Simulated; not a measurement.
# GeRbI3, r2SCAN: a self-consistent calculation at fixed positions

Program: an electronic-structure code (development build), plane waves with its own PAW datasets. The cell is strained, with displaced atoms. It was generated, and needn't be a real material.

## Input

Lengths are in Å, energies in eV and positions fractional. Keys for the starting density, mixing and convergence are left out.

```yaml
crystal:
  lattice:
    - [5.989966, 0.054945, 0.065703]
    - [0.054945, 6.183527, -0.054614]
    - [0.065703, -0.054614, 5.919863]
  atoms:
    - { symbol: Ge, position: [0.012935, 0.062666, 0.013933] }
    - { symbol: Rb, position: [0.527808, 0.553551, 0.513426] }
    - { symbol: I, position: [0.438503, 0.003888, 0.009435] }
    - { symbol: I, position: [0.053488, 0.490091, 0.995274] }
    - { symbol: I, position: [0.005274, 0.004212, 0.514686] }
kpoints:
  mp_grid: { grid: [3, 3, 3], shift: [0.0, 0.0, 0.0] }
magnetization:
  spin_polarized: false
scf:
  occupations: { method: fermi_dirac, width: 0.1011 }
  lower_state_search: "off"
hamiltonian:
  pseudopotentials: { kind: paw }
  xc: r2scan
basis:
  ecutwfc: 500
```

## Result

- Free energy: -30169.1705 eV per cell, -6033.8341 eV per atom (its zero depends on the PAW datasets)
- Energy extrapolated to zero smearing: -30169.1705 eV per cell
- Valence electrons: 74
- k-points at the start of the run: 14
- Spin: not polarised

Electrons near each atom are the smooth valence density's integral over a sphere (radii in Å: Ge 1.40, Rb 1.40, I 1.40). The spheres may overlap, only waves up to 11 Å⁻¹ are summed, and the values aren't ionic charges.

| Atom | Electrons |
|---|---|
| Ge 1 | 12.66 |
| Rb 2 | 7.42 |
| I 3 | 15.15 |
| I 4 | 15.11 |
| I 5 | 15.10 |

Long-wave Fourier components of the smooth valence density, as the integral over the cell of the density times exp(-iG·r), in electrons:

| h k l | d, Å | Re | Im |
|---|---|---|---|
| 0 1 0 | 6.182 | 19.7 | -4.09 |
| 1 0 0 | 5.988 | 20.4 | -10.6 |
| 0 0 1 | 5.918 | 20.0 | 0.43 |
| 1 1 0 | 4.341 | 3.42 | -9.86 |
| 0 1 -1 | 4.315 | 3.40 | -5.68 |
| 1 -1 0 | 4.262 | 5.55 | 4.20 |
| 1 0 1 | 4.257 | 3.90 | -9.74 |
| 0 1 1 | 4.236 | 2.40 | -8.28 |
| 1 0 -1 | 4.163 | 4.44 | -11.2 |
| 1 -1 1 | 3.506 | -27.6 | 3.25 |
| 1 1 1 | 3.506 | -28.6 | -1.66 |
| 1 1 -1 | 3.495 | -27.6 | -3.49 |
| 1 -1 -1 | 3.413 | -26.6 | 1.43 |
| 0 2 0 | 3.091 | 41.3 | -9.33 |

This state isn't known to be the ground state.
